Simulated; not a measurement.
# Mn2Nb2Zn, a composed functional: a self-consistent calculation at fixed positions

Program: an electronic-structure code (development build), plane waves with its own PAW datasets. The cell is a known structure type with other elements put in, at an estimated volume. It was generated, and needn't be a real material.

## Input

Lengths are in Å, energies in eV and positions fractional. Keys for the starting density, mixing and convergence are left out.

```yaml
crystal:
  lattice:
    - [3.92488, 0.0, 0.0]
    - [-1.96244, 3.399047, 0.0]
    - [0.0, 0.0, 6.29283]
  atoms:
    - { symbol: Mn, position: [0.3333, 0.6667, 0.36944] }
    - { symbol: Mn, position: [0.6667, 0.3333, 0.63056] }
    - { symbol: Nb, position: [0.3333, 0.6667, 0.76793] }
    - { symbol: Nb, position: [0.6667, 0.3333, 0.23207] }
    - { symbol: Zn, position: [0.0, 0.0, 0.0] }
kpoints:
  mp_grid: { grid: [5, 5, 3], shift: [0.0, 0.0, 0.5] }
magnetization:
  spin_polarized: false
scf:
  occupations: { method: fermi_dirac, width: 0.0608 }
  lower_state_search: "off"
hamiltonian:
  pseudopotentials: { kind: paw }
  xc: { exchange: pbe, correlation: pbe }
basis:
  ecutwfc: 420
```

## Result

- Free energy: -20217.3177 eV per cell, -4043.4635 eV per atom (its zero depends on the PAW datasets)
- Energy extrapolated to zero smearing: -20217.2812 eV per cell
- Valence electrons: 68
- k-points at the start of the run: 24
- Spin: not polarised

Electrons near each atom are the smooth valence density's integral over a sphere (radii in Å: Mn 1.40, Nb 1.40, Zn 1.40). The spheres may overlap, only waves up to 11 Å⁻¹ are summed, and the values aren't ionic charges.

| Atom | Electrons |
|---|---|
| Mn 1 | 14.89 |
| Mn 2 | 14.89 |
| Nb 3 | 11.61 |
| Nb 4 | 11.61 |
| Zn 5 | 11.48 |

Long-wave Fourier components of the smooth valence density, as its integral over the cell times exp(-iG·r), in electrons:

| h k l | d, Å | Re | Im |
|---|---|---|---|
| 0 0 1 | 6.293 | -5.36 | 0.00 |
| 1 0 0 | 3.399 | -9.88 | 0.00 |
| 0 1 0 | 3.399 | -9.88 | 0.00 |
| 1 -1 0 | 3.399 | -9.90 | 0.00 |
| 0 0 2 | 3.146 | -6.84 | 0.00 |
| 1 0 1 | 2.991 | 13.2 | 0.00 |
| 1 0 -1 | 2.991 | 16.3 | 0.00 |
| 0 1 1 | 2.991 | 16.3 | 0.00 |
| 0 1 -1 | 2.991 | 13.2 | 0.00 |
| 1 -1 1 | 2.991 | 16.3 | 0.00 |
| 1 -1 -1 | 2.991 | 13.2 | 0.00 |
| 1 0 2 | 2.309 | 29.0 | 0.00 |
| 1 0 -2 | 2.309 | -4.12 | 0.00 |
| 0 1 2 | 2.309 | -4.12 | 0.00 |

This state isn't known to be the ground state.
